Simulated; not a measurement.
# HgTb, PBE: a self-consistent calculation at fixed positions

Program: an electronic-structure code (development build), plane waves with its own PAW datasets. The cell is a known structure type with other elements put in, then strained and with its atoms displaced. It was generated, and needn't be a real material.

## Input

Lengths are in Å, energies in eV and positions fractional. Keys for the starting density, mixing and convergence are left out.

```yaml
crystal:
  lattice:
    - [3.856494, -0.016644, -0.018134]
    - [-0.016644, 3.851066, 0.12263]
    - [-0.018134, 0.12263, 3.787828]
  atoms:
    - { symbol: Hg, position: [0.486082, 0.527237, 0.551513] }
    - { symbol: Tb, position: [0.95533, 0.964387, 0.026175] }
kpoints:
  mp_grid: { grid: [5, 5, 5], shift: [0.5, 0.5, 0.0] }
magnetization:
  spin_polarized: false
scf:
  occupations: { method: fermi_dirac }
  lower_state_search: "off"
hamiltonian:
  pseudopotentials: { kind: paw }
  xc: pbe
basis:
  ecutwfc: 420
```

## Result

- Free energy: -23753.2792 eV per cell, -11876.6396 eV per atom (its zero depends on the PAW datasets)
- Energy extrapolated to zero smearing: -23752.8552 eV per cell
- Valence electrons: 39
- k-points at the start of the run: 63
- Spin: not polarised

Electrons near each atom are the smooth valence density's integral over a sphere (radii in Å: Hg 1.40, Tb 1.40). The spheres may overlap, only waves up to 11 Å⁻¹ are summed, and the values aren't ionic charges.

| Atom | Electrons |
|---|---|
| Hg 1 | 18.63 |
| Tb 2 | 16.82 |

Long-wave Fourier components of the smooth valence density, as its integral over the cell times exp(-iG·r), in electrons:

| h k l | d, Å | Re | Im |
|---|---|---|---|
| 1 0 0 | 3.856 | -1.69 | 2.50 |
| 0 1 0 | 3.845 | -1.34 | 5.58 |
| 0 0 1 | 3.782 | -0.62 | 2.48 |
| 0 1 1 | 2.787 | 21.2 | -4.90 |
| 1 -1 0 | 2.734 | 21.9 | 3.55 |
| 1 0 -1 | 2.712 | 20.1 | 9.17 |
| 1 1 0 | 2.712 | 20.7 | 4.24 |
| 1 0 1 | 2.688 | 21.5 | -1.40 |
| 0 1 -1 | 2.614 | 20.5 | 5.60 |
| 1 -1 -1 | 2.272 | 1.22 | -3.07 |
| 1 1 1 | 2.245 | 0.18 | 6.63 |
| 1 1 -1 | 2.164 | -1.60 | 3.32 |
| 1 -1 1 | 2.163 | -0.01 | -0.37 |
| 2 0 0 | 1.928 | 13.4 | 5.19 |

This state isn't known to be the ground state.
